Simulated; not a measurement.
# Cs3Zn2As4, revPBE: a self-consistent calculation at fixed positions

Program: an electronic-structure code (development build), plane waves with its own PAW datasets. The cell is a known structure type with other elements put in, at an estimated volume. It was generated, and needn't be a real material.

## Input

Lengths are in Å, energies in eV and positions fractional. Keys for the starting density, mixing and convergence are left out.

```yaml
crystal:
  lattice:
    - [0.0, 4.695889, 0.0]
    - [8.83168, -2.347945, 0.0]
    - [2.96564, 0.0, -6.937087]
  atoms:
    - { symbol: Cs, position: [0.1437, 0.2874, 0.41856] }
    - { symbol: Cs, position: [0.8563, 0.7126, 0.58144] }
    - { symbol: Cs, position: [0.0, 0.0, 0.0] }
    - { symbol: Zn, position: [0.32838, 0.65676, 0.96341] }
    - { symbol: Zn, position: [0.67162, 0.34324, 0.03659] }
    - { symbol: As, position: [0.20638, 0.41276, 0.83267] }
    - { symbol: As, position: [0.79362, 0.58724, 0.16733] }
    - { symbol: As, position: [0.48895, 0.9779, 0.67972] }
    - { symbol: As, position: [0.51105, 0.0221, 0.32028] }
kpoints:
  mp_grid: { grid: [4, 3, 3], shift: [0.5, 0.5, 0.0] }
magnetization:
  spin_polarized: false
scf:
  occupations: { method: fermi_dirac }
  lower_state_search: "off"
hamiltonian:
  pseudopotentials: { kind: paw }
  xc: revpbe
basis:
  ecutwfc: 420
```

## Result

- Free energy: -43120.7735 eV per cell, -4791.1971 eV per atom (its zero depends on the PAW datasets)
- Energy extrapolated to zero smearing: -43120.6382 eV per cell
- Valence electrons: 111
- k-points at the start of the run: 18
- Spin: not polarised

Electrons near each atom are the smooth valence density's integral over a sphere (radii in Å: Cs 1.40, Zn 1.40, As 1.40). The spheres may overlap, only waves up to 11 Å⁻¹ are summed, and the values aren't ionic charges.

| Atom | Electrons |
|---|---|
| Cs 1 | 6.74 |
| Cs 2 | 6.74 |
| Cs 3 | 6.72 |
| Zn 4 | 11.02 |
| Zn 5 | 11.02 |
| As 6 | 13.89 |
| As 7 | 13.89 |
| As 8 | 13.86 |
| As 9 | 13.86 |

Long-wave Fourier components of the smooth valence density, as its integral over the cell times exp(-iG·r), in electrons:

| h k l | d, Å | Re | Im |
|---|---|---|---|
| 0 1 0 | 8.121 | -4.68 | 0.00 |
| 0 0 1 | 6.937 | 18.2 | 0.00 |
| 0 1 1 | 6.744 | -27.2 | 0.00 |
| 1 0 0 | 4.511 | -15.5 | 0.00 |
| 1 -1 0 | 4.511 | -15.5 | 0.00 |
| 0 1 -1 | 4.477 | -23.6 | 0.00 |
| 0 2 1 | 4.322 | -17.4 | 0.00 |
| 0 2 0 | 4.060 | 22.3 | 0.00 |
| 1 0 1 | 3.986 | 25.5 | 0.00 |
| 1 -1 -1 | 3.986 | 25.5 | 0.00 |
| 0 1 2 | 3.770 | 2.61 | 0.00 |
| 1 -1 1 | 3.606 | -16.9 | 0.00 |
| 1 0 -1 | 3.606 | -16.9 | 0.00 |
| 1 1 1 | 3.551 | 18.2 | 0.00 |

This state isn't known to be the ground state.
